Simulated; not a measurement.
# CuO6TeBa2, PBE: a self-consistent calculation at fixed positions

Program: an electronic-structure code (development build), plane waves with its own PAW datasets. The cell is disordered. It was generated, and needn't be a real material.

## Input

Lengths are in Å, energies in eV and positions fractional. Keys for the starting density, mixing and convergence are left out.

```yaml
crystal:
  lattice:
    - [4.899661, 0.30006, -0.03249]
    - [0.149615, 6.306627, 0.353068]
    - [0.262386, 0.666111, 5.00822]
  atoms:
    - { symbol: Cu, position: [0.919703, 0.955528, 0.830253] }
    - { symbol: O, position: [0.234202, 0.030253, 0.40897] }
    - { symbol: O, position: [0.218538, 0.073187, 0.0512] }
    - { symbol: O, position: [0.847146, 0.771267, 0.530136] }
    - { symbol: O, position: [0.460287, 0.561538, 0.749134] }
    - { symbol: Te, position: [0.974509, 0.371944, 0.725245] }
    - { symbol: O, position: [0.130434, 0.676916, 0.73796] }
    - { symbol: O, position: [0.395211, 0.294645, 0.870067] }
    - { symbol: Ba, position: [0.278866, 0.651703, 0.237821] }
    - { symbol: Ba, position: [0.723257, 0.178022, 0.285392] }
kpoints:
  mp_grid: { grid: [4, 3, 4], shift: [0.5, 0.0, 0.0] }
magnetization:
  spin_polarized: true
scf:
  occupations: { method: fermi_dirac }
hamiltonian:
  pseudopotentials: { kind: paw }
  xc: pbe
basis:
  ecutwfc: 420
```

## Result

- Free energy: -28896.7717 eV per cell, -2889.6772 eV per atom (its zero depends on the PAW datasets)
- Energy extrapolated to zero smearing: -28896.7080 eV per cell
- Valence electrons: 91
- k-points at the start of the run: 24
- Spin: collinear, with every site's spin moment under 0.01 μB

Electrons near each atom are the smooth valence density's integral over a sphere (radii in Å: Cu 1.40, O 0.95, Te 1.40, Ba 1.40). The spheres may overlap, only waves up to 11 Å⁻¹ are summed, and the values aren't ionic charges.

| Atom | Electrons |
|---|---|
| Cu 1 | 18.55 |
| O 2 | 5.45 |
| O 3 | 5.50 |
| O 4 | 5.50 |
| O 5 | 5.48 |
| Te 6 | 14.19 |
| O 7 | 5.58 |
| O 8 | 5.50 |
| Ba 9 | 7.46 |
| Ba 10 | 7.51 |

Long-wave Fourier components of the smooth valence density, as its integral over the cell times exp(-iG·r), in electrons:

| h k l | d, Å | Re | Im |
|---|---|---|---|
| 0 1 0 | 6.188 | 8.60 | -1.89 |
| 0 0 1 | 4.965 | 3.61 | 25.8 |
| 1 0 0 | 4.888 | 24.0 | -4.44 |
| 0 1 1 | 4.277 | 5.60 | -10.9 |
| 1 1 0 | 3.985 | 13.4 | 9.26 |
| 1 -1 0 | 3.702 | 10.6 | 2.69 |
| 0 1 -1 | 3.565 | 7.67 | -0.29 |
| 1 0 1 | 3.552 | -6.59 | 15.5 |
| 1 0 -1 | 3.419 | 6.47 | -22.8 |
| 1 1 1 | 3.364 | -1.10 | 6.89 |
| 0 2 0 | 3.094 | 7.83 | 2.73 |
| 1 -1 -1 | 3.091 | 16.4 | -10.8 |
| 1 1 -1 | 2.903 | 15.4 | 2.14 |
| 0 2 1 | 2.874 | -11.1 | 8.79 |

This state isn't known to be the ground state.
